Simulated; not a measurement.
# SOCH4, PBE: a self-consistent calculation at fixed positions

Program: an electronic-structure code (development build), plane waves with its own PAW datasets. The system is an isolated atom, molecule or cluster in a periodic box.

## Input

Lengths are in Å, energies in eV and positions fractional. Keys for the starting density, mixing and convergence are left out.

```yaml
crystal:
  lattice:
    - [11.493715, 0.0, 0.0]
    - [0.0, 10.241244, 0.0]
    - [0.0, 0.0, 9.632125]
  atoms:
    - { symbol: S, position: [0.470513115, 0.386683745, 0.494568217] }
    - { symbol: O, position: [0.600274985, 0.4188143, 0.41874613] }
    - { symbol: C, position: [0.413106575, 0.548790988, 0.485145135] }
    - { symbol: H, position: [0.655453226, 0.439432196, 0.492858063] }
    - { symbol: H, position: [0.344546774, 0.552998319, 0.411136921] }
    - { symbol: H, position: [0.380924883, 0.575658692, 0.588863079] }
    - { symbol: H, position: [0.48009095, 0.613316255, 0.454326559] }
kpoints:
  mp_grid: { grid: [1, 1, 1], shift: [0.0, 0.0, 0.0] }
magnetization:
  spin_polarized: false
scf:
  occupations: { method: fermi_dirac }
  lower_state_search: "off"
hamiltonian:
  pseudopotentials: { kind: paw }
  xc: pbe
basis:
  ecutwfc: 420
```

## Result

- Free energy: -1783.2471 eV per cell, -254.7496 eV per atom (its zero depends on the PAW datasets)
- Energy extrapolated to zero smearing: -1783.2471 eV per cell
- Valence electrons: 20
- k-points at the start of the run: 1
- Spin: not polarised

Electrons near each atom are the smooth valence density's integral over a sphere (radii in Å: S 1.32, O 0.95, C 1.06, H 0.66). The spheres may overlap, only waves up to 11 Å⁻¹ are summed, and the values aren't ionic charges.

| Atom | Electrons |
|---|---|
| S 1 | 5.86 |
| O 2 | 5.86 |
| C 3 | 4.60 |
| H 4 | 1.03 |
| H 5 | 0.91 |
| H 6 | 0.86 |
| H 7 | 0.90 |

Long-wave Fourier components of the smooth valence density, as its integral over the cell times exp(-iG·r), in electrons:

| h k l | d, Å | Re | Im |
|---|---|---|---|
| 1 0 0 | 11.494 | -16.4 | -0.37 |
| 0 1 0 | 10.241 | -16.3 | -4.46 |
| 0 0 1 | 9.632 | -17.7 | -3.82 |
| 1 1 0 | 7.646 | 15.7 | 4.21 |
| 1 -1 0 | 7.646 | 10.8 | -3.63 |
| 1 0 1 | 7.383 | 16.1 | 3.49 |
| 1 0 -1 | 7.383 | 13.2 | -2.45 |
| 0 1 1 | 7.016 | 13.1 | 7.08 |
| 0 1 -1 | 7.016 | 15.8 | 0.66 |
| 1 1 1 | 5.989 | -14.1 | -7.16 |
| 1 1 -1 | 5.989 | -13.7 | -0.49 |
| 1 -1 1 | 5.989 | -11.9 | 1.34 |
| 1 -1 -1 | 5.989 | -7.45 | 4.63 |
| 2 0 0 | 5.747 | 8.13 | 0.64 |

This state isn't known to be the ground state.
